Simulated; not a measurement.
# YC2, a composed functional: a self-consistent calculation at fixed positions

Program: an electronic-structure code (development build), plane waves with its own PAW datasets. The cell is strained, with displaced atoms. It was generated, and needn't be a real material.

## Input

Lengths are in Å, energies in eV and positions fractional. Keys for the starting density, mixing and convergence are left out.

```yaml
crystal:
  lattice:
    - [0.017014, 3.677257, 0.068568]
    - [3.57316, 0.017014, -0.02588]
    - [1.816864, 1.789439, -3.019949]
  atoms:
    - { symbol: "Y", position: [0.000166, 0.981059, 0.017653] }
    - { symbol: C, position: [0.418856, 0.421175, 0.196955] }
    - { symbol: C, position: [0.597398, 0.568223, 0.805042] }
kpoints:
  mp_grid: { grid: [6, 6, 6], shift: [0.0, 0.5, 0.5] }
magnetization:
  spin_polarized: false
scf:
  occupations: { method: fermi_dirac }
  lower_state_search: "off"
hamiltonian:
  pseudopotentials: { kind: paw }
  xc: { exchange: slater, correlation: pbe }
basis:
  ecutwfc: 420
```

## Result

- Free energy: -4177.7594 eV per cell, -1392.5865 eV per atom (its zero depends on the PAW datasets)
- Energy extrapolated to zero smearing: -4177.7460 eV per cell
- Valence electrons: 19
- k-points at the start of the run: 108
- Spin: not polarised

Electrons near each atom are the smooth valence density's integral over a sphere (radii in Å: Y 1.40, C 1.06). The spheres may overlap, only waves up to 11 Å⁻¹ are summed, and the values aren't ionic charges.

| Atom | Electrons |
|---|---|
| Y 1 | 9.00 |
| C 2 | 4.41 |
| C 3 | 4.42 |

Long-wave Fourier components of the smooth valence density, as its integral over the cell times exp(-iG·r), in electrons:

| h k l | d, Å | Re | Im |
|---|---|---|---|
| 1 0 0 | 3.199 | 1.40 | 0.21 |
| 0 1 1 | 3.100 | 2.01 | -0.05 |
| 1 0 1 | 3.094 | 1.62 | -0.39 |
| 0 1 0 | 3.061 | 1.03 | 0.50 |
| 0 0 1 | 3.039 | 6.67 | -0.59 |
| 1 1 1 | 2.574 | 8.20 | -0.06 |
| 1 -1 0 | 2.549 | 8.09 | -0.84 |
| 1 -1 -1 | 1.989 | 3.40 | -0.08 |
| 1 1 0 | 1.980 | 4.02 | 0.29 |
| 1 1 2 | 1.949 | 3.03 | -0.28 |
| 1 -1 1 | 1.919 | 3.51 | -0.68 |
| 2 0 1 | 1.838 | 4.32 | -0.48 |
| 1 0 -1 | 1.803 | 2.45 | 0.22 |
| 0 2 1 | 1.786 | 3.96 | 0.38 |

This state isn't known to be the ground state.
